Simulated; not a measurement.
# Y2Ir4, r2SCAN: a self-consistent calculation at fixed positions

Program: an electronic-structure code (development build), plane waves with its own PAW datasets. The cell matches entry 1523499 of the Crystallography Open Database, at 1.034 times its volume per atom.

## Input

Lengths are in Å, energies in eV and positions fractional. Keys for the starting density, mixing and convergence are left out.

```yaml
crystal:
  lattice:
    - [0.0, 3.80446149, 3.80446149]
    - [3.80446149, 0.0, 3.80446149]
    - [3.80446149, 3.80446149, 0.0]
  atoms:
    - { symbol: "Y", position: [0.0, 0.0, 0.0] }
    - { symbol: "Y", position: [0.25, 0.25, 0.25] }
    - { symbol: Ir, position: [0.625, 0.625, 0.625], spin: 1.0 }
    - { symbol: Ir, position: [0.125, 0.625, 0.625], spin: 1.0 }
    - { symbol: Ir, position: [0.625, 0.625, 0.125], spin: 1.0 }
    - { symbol: Ir, position: [0.625, 0.125, 0.625], spin: 1.0 }
kpoints:
  mp_grid: { grid: [4, 4, 4], shift: [0.0, 0.0, 0.0] }
magnetization:
  spin_polarized: true
scf:
  occupations: { method: cold, width: 0.2963 }
hamiltonian:
  pseudopotentials: { kind: paw }
  xc: r2scan
basis:
  ecutwfc: 500
```

## Result

- Free energy: -55519.5387 eV per cell, -9253.2564 eV per atom (its zero depends on the PAW datasets)
- Energy extrapolated to zero smearing: -55519.5430 eV per cell
- Valence electrons: 90
- k-points at the start of the run: 8
- Spin: collinear, with every site's spin moment under 0.01 μB

Electrons near each atom are the smooth valence density's integral over a sphere (radii in Å: Y 1.40, Ir 1.40). The spheres may overlap, only waves up to 11 Å⁻¹ are summed, and the values aren't ionic charges.

| Atom | Electrons |
|---|---|
| Y 1 | 8.90 |
| Y 2 | 8.90 |
| Ir 3 | 16.11 |
| Ir 4 | 16.11 |
| Ir 5 | 16.11 |
| Ir 6 | 16.11 |

Long-wave Fourier components of the smooth valence density, as its integral over the cell times exp(-iG·r), in electrons:

| h k l | d, Å | Re | Im |
|---|---|---|---|
| 0 0 1 | 4.393 | -11.2 | 11.2 |
| 0 1 0 | 4.393 | -11.2 | 11.2 |
| 1 0 0 | 4.393 | -11.2 | 11.2 |
| 1 1 1 | 4.393 | -11.2 | -11.2 |
| 0 1 -1 | 2.690 | 8.94 | 0.00 |
| 1 0 -1 | 2.690 | 8.94 | 0.00 |
| 1 1 2 | 2.690 | 8.94 | 0.00 |
| 1 2 1 | 2.690 | 8.94 | 0.00 |
| 1 -1 0 | 2.690 | 8.94 | 0.00 |
| 2 1 1 | 2.690 | 8.94 | 0.00 |
| 0 1 2 | 2.294 | 13.8 | 13.8 |
| 0 2 1 | 2.294 | 13.8 | 13.8 |
| 1 0 2 | 2.294 | 13.8 | 13.8 |
| 1 1 -1 | 2.294 | 13.8 | -13.8 |

This state isn't known to be the ground state.
